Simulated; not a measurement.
# Ni4Si2O8, PBE: a self-consistent calculation at fixed positions

Program: an electronic-structure code (development build), plane waves with its own PAW datasets. The cell matches entry 9005830 of the Crystallography Open Database, at 1.037 times its volume per atom.

## Input

Lengths are in Å, energies in eV and positions fractional. Keys for the starting density, mixing and convergence are left out.

```yaml
crystal:
  lattice:
    - [0.0, 4.09256629, 4.09256629]
    - [4.09256629, 0.0, 4.09256629]
    - [4.09256629, 4.09256629, 0.0]
  atoms:
    - { symbol: Ni, position: [0.625, 0.625, 0.625] }
    - { symbol: Ni, position: [0.125, 0.625, 0.625] }
    - { symbol: Ni, position: [0.625, 0.625, 0.125] }
    - { symbol: Ni, position: [0.625, 0.125, 0.625] }
    - { symbol: Si, position: [0.0, 0.0, 0.0] }
    - { symbol: Si, position: [0.25, 0.25, 0.25] }
    - { symbol: O, position: [0.3678, 0.3678, 0.3678] }
    - { symbol: O, position: [0.3534, 0.8822, 0.8822] }
    - { symbol: O, position: [0.3678, 0.3678, 0.8966] }
    - { symbol: O, position: [0.8822, 0.3534, 0.8822] }
    - { symbol: O, position: [0.8966, 0.3678, 0.3678] }
    - { symbol: O, position: [0.8822, 0.8822, 0.8822] }
    - { symbol: O, position: [0.3678, 0.8966, 0.3678] }
    - { symbol: O, position: [0.8822, 0.8822, 0.3534] }
kpoints:
  mp_grid: { grid: [4, 4, 4], shift: [0.0, 0.0, 0.0] }
magnetization:
  spin_polarized: true
scf:
  occupations: { method: gaussian, width: 0.1043 }
hamiltonian:
  pseudopotentials: { kind: paw }
  xc: pbe
basis:
  ecutwfc: 420
```

## Result

- Free energy: -29171.1200 eV per cell, -2083.6514 eV per atom (its zero depends on the PAW datasets)
- Energy extrapolated to zero smearing: -29171.1200 eV per cell
- Valence electrons: 128
- k-points at the start of the run: 36 (the crystal's symmetry wasn't imposed)
- Spin: collinear
- Total spin moment of the cell: about -8.0 μB

Electrons near each atom are the smooth valence density's integral over a sphere (radii in Å: Ni 1.38, Si 1.40, O 0.95). The spheres may overlap, only waves up to 11 Å⁻¹ are summed, and the values aren't ionic charges. The spin moments are the program's own, from other spheres that don't overlap.

| Atom | Electrons | Spin moment, μB |
|---|---|---|
| Ni 1 | 17.53 | -1.58 |
| Ni 2 | 17.53 | -1.58 |
| Ni 3 | 17.53 | -1.58 |
| Ni 4 | 17.53 | -1.58 |
| Si 5 | 6.52 | -0.01 |
| Si 6 | 6.52 | -0.01 |
| O 7 | 5.79 | -0.16 |
| O 8 | 5.79 | -0.16 |
| O 9 | 5.79 | -0.16 |
| O 10 | 5.79 | -0.16 |
| O 11 | 5.79 | -0.16 |
| O 12 | 5.79 | -0.16 |
| O 13 | 5.79 | -0.16 |
| O 14 | 5.79 | -0.16 |

Long-wave Fourier components of the smooth valence density, as its integral over the cell times exp(-iG·r), in electrons:

| h k l | d, Å | Re | Im |
|---|---|---|---|
| 0 0 1 | 4.726 | -18.0 | 18.0 |
| 0 1 0 | 4.726 | -18.0 | 18.0 |
| 1 0 0 | 4.726 | -18.0 | 18.0 |
| 1 1 1 | 4.726 | -18.0 | -18.0 |
| 0 1 -1 | 2.894 | 1.85 | 0.00 |
| 1 0 -1 | 2.894 | 1.85 | 0.00 |
| 1 1 2 | 2.894 | 1.85 | 0.00 |
| 1 2 1 | 2.894 | 1.85 | 0.00 |
| 1 -1 0 | 2.894 | 1.85 | 0.00 |
| 2 1 1 | 2.894 | 1.85 | 0.00 |
| 0 1 2 | 2.468 | 18.2 | 18.2 |
| 0 2 1 | 2.468 | 18.2 | 18.2 |
| 1 0 2 | 2.468 | 18.2 | 18.2 |
| 1 1 -1 | 2.468 | 18.2 | -18.2 |

This state isn't known to be the ground state.
